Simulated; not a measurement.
# Ir6Mo2, PBE: a self-consistent calculation at fixed positions

Program: an electronic-structure code (development build), plane waves with its own PAW datasets. The cell matches entry 1523680 of the Crystallography Open Database, at 0.987 times its volume per atom.

## Input

Lengths are in Å, energies in eV and positions fractional. Keys for the starting density, mixing and convergence are left out.

```yaml
crystal:
  lattice:
    - [2.731531, 4.731149, 0.0]
    - [-2.731531, 4.731149, 0.0]
    - [0.0, 0.0, 4.36587]
  atoms:
    - { symbol: Ir, position: [0.833, 0.833, 0.25] }
    - { symbol: Ir, position: [0.167, 0.666, 0.75] }
    - { symbol: Ir, position: [0.334, 0.833, 0.25] }
    - { symbol: Ir, position: [0.167, 0.167, 0.75] }
    - { symbol: Ir, position: [0.833, 0.334, 0.25] }
    - { symbol: Ir, position: [0.666, 0.167, 0.75] }
    - { symbol: Mo, position: [0.3333, 0.3334, 0.25] }
    - { symbol: Mo, position: [0.6666, 0.6667, 0.75] }
kpoints:
  mp_grid: { grid: [4, 4, 4], shift: [0.0, 0.0, 0.0] }
magnetization:
  spin_polarized: false
scf:
  occupations: { method: fermi_dirac }
  lower_state_search: "off"
hamiltonian:
  pseudopotentials: { kind: paw }
  xc: pbe
basis:
  ecutwfc: 420
```

## Result

- Free energy: -81526.5505 eV per cell, -10190.8188 eV per atom (its zero depends on the PAW datasets)
- Energy extrapolated to zero smearing: -81526.4604 eV per cell
- Valence electrons: 130
- k-points at the start of the run: 21
- Spin: not polarised

Electrons near each atom are the smooth valence density's integral over a sphere (radii in Å: Ir 1.40, Mo 1.40). The spheres may overlap, only waves up to 11 Å⁻¹ are summed, and the values aren't ionic charges.

| Atom | Electrons |
|---|---|
| Ir 1 | 16.31 |
| Ir 2 | 16.31 |
| Ir 3 | 16.31 |
| Ir 4 | 16.31 |
| Ir 5 | 16.31 |
| Ir 6 | 16.31 |
| Mo 7 | 12.96 |
| Mo 8 | 12.96 |

Long-wave Fourier components of the smooth valence density, as its integral over the cell times exp(-iG·r), in electrons:

| h k l | d, Å | Re | Im |
|---|---|---|---|
| 0 1 0 | 4.731 | 2.51 | 0.00 |
| 1 0 0 | 4.731 | 2.51 | 0.00 |
| 1 1 0 | 4.731 | 2.51 | 0.00 |
| 0 1 1 | 3.208 | 4.15 | 0.00 |
| 0 1 -1 | 3.208 | -4.15 | 0.00 |
| 1 0 1 | 3.208 | 4.15 | 0.00 |
| 1 0 -1 | 3.208 | -4.15 | 0.00 |
| 1 1 1 | 3.208 | -4.15 | 0.00 |
| 1 1 -1 | 3.208 | 4.15 | 0.00 |
| 1 -1 0 | 2.732 | -4.15 | 0.01 |
| 1 2 0 | 2.732 | -4.15 | 0.00 |
| 2 1 0 | 2.732 | -4.15 | 0.00 |
| 0 2 0 | 2.366 | -28.0 | 0.00 |
| 2 0 0 | 2.366 | -28.0 | 0.00 |

This state isn't known to be the ground state.
